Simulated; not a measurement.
# Ti4Sm2Li2, PBE +U: a self-consistent calculation at fixed positions

Program: an electronic-structure code (development build), plane waves with its own PAW datasets. The cell is a known structure type with other elements put in, at an estimated volume. It was generated, and needn't be a real material.

## Input

Lengths are in Å, energies in eV and positions fractional. Keys for the starting density, mixing and convergence are left out.

```yaml
crystal:
  lattice:
    - [4.00303112, 0.0, 0.0]
    - [2.00151606, -8.1357451, 0.0]
    - [0.0, 0.0, -4.07417639]
  atoms:
    - { symbol: Ti, position: [0.459, 0.082, 0.75], spin: 1.0 }
    - { symbol: Ti, position: [0.541, 0.918, 0.25], spin: 1.0 }
    - { symbol: Sm, position: [0.099, 0.802, 0.75], spin: 5.0 }
    - { symbol: Sm, position: [0.901, 0.198, 0.25], spin: 5.0 }
    - { symbol: Ti, position: [0.754, 0.492, 0.75], spin: 1.0 }
    - { symbol: Ti, position: [0.246, 0.508, 0.25], spin: 1.0 }
    - { symbol: Li, position: [0.316, 0.368, 0.75] }
    - { symbol: Li, position: [0.684, 0.632, 0.25] }
kpoints:
  mp_grid: { grid: [5, 3, 5], shift: [0.5, 0.5, 0.5] }
magnetization:
  spin_polarized: true
scf:
  occupations: { method: cold, width: 0.0155 }
  lower_state_search: full
hamiltonian:
  pseudopotentials: { kind: paw }
  xc: pbe
  hubbard:
    projectors: all-electron-ortho-atomic
    sites:
      - { species: Sm, l: f, u: 4.72, j: 0.72 }
      - { species: Ti, l: d, u: 5.85, j: 0.88 }
basis:
  ecutwfc: 420
```

## Result

- Free energy: -26872.4295 eV per cell, -3359.0537 eV per atom (its zero depends on the PAW datasets)
- Energy extrapolated to zero smearing: -26872.4295 eV per cell
- Valence electrons: 86
- k-points at the start of the run: 38 (the crystal's symmetry wasn't imposed)
- Spin: collinear
- Total spin moment of the cell: about 0.5 μB

Electrons near each atom are the smooth valence density's integral over a sphere (radii in Å: Ti 1.40, Sm 1.40, Li 1.40). The spheres may overlap, only waves up to 11 Å⁻¹ are summed, and the values aren't ionic charges. The spin moments are the program's own, from other spheres that don't overlap.

| Atom | Electrons | Spin moment, μB |
|---|---|---|
| Ti 1 | 11.24 | -1.59 |
| Ti 2 | 11.24 | 1.58 |
| Sm 3 | 13.93 | -5.29 |
| Sm 4 | 13.94 | 5.34 |
| Ti 5 | 11.16 | 1.65 |
| Ti 6 | 11.16 | -1.54 |
| Li 7 | 3.76 | -0.02 |
| Li 8 | 3.77 | 0.01 |

Long-wave Fourier components of the smooth valence density, as its integral over the cell times exp(-iG·r), in electrons:

| h k l | d, Å | Re | Im |
|---|---|---|---|
| 0 1 0 | 8.136 | 2.72 | 0.00 |
| 0 2 0 | 4.068 | 9.09 | -0.01 |
| 1 1 0 | 3.887 | -0.73 | -0.02 |
| 1 0 0 | 3.887 | -0.73 | 0.02 |
| 0 1 1 | 3.643 | -7.19 | 0.01 |
| 0 1 -1 | 3.643 | 7.19 | -0.01 |
| 1 2 0 | 3.221 | -14.0 | -0.02 |
| 1 -1 0 | 3.221 | -14.0 | 0.02 |
| 0 2 1 | 2.879 | -2.95 | -0.04 |
| 0 2 -1 | 2.879 | 2.95 | 0.04 |
| 1 1 1 | 2.812 | -2.35 | 0.00 |
| 1 1 -1 | 2.812 | 2.35 | 0.00 |
| 1 0 1 | 2.812 | 2.35 | 0.00 |
| 1 0 -1 | 2.812 | -2.35 | 0.00 |

A later search on this cell and these settings reached a lower state, so the state above isn't the ground state. An open f shell has many self-consistent states, and a run often ends in a higher one.
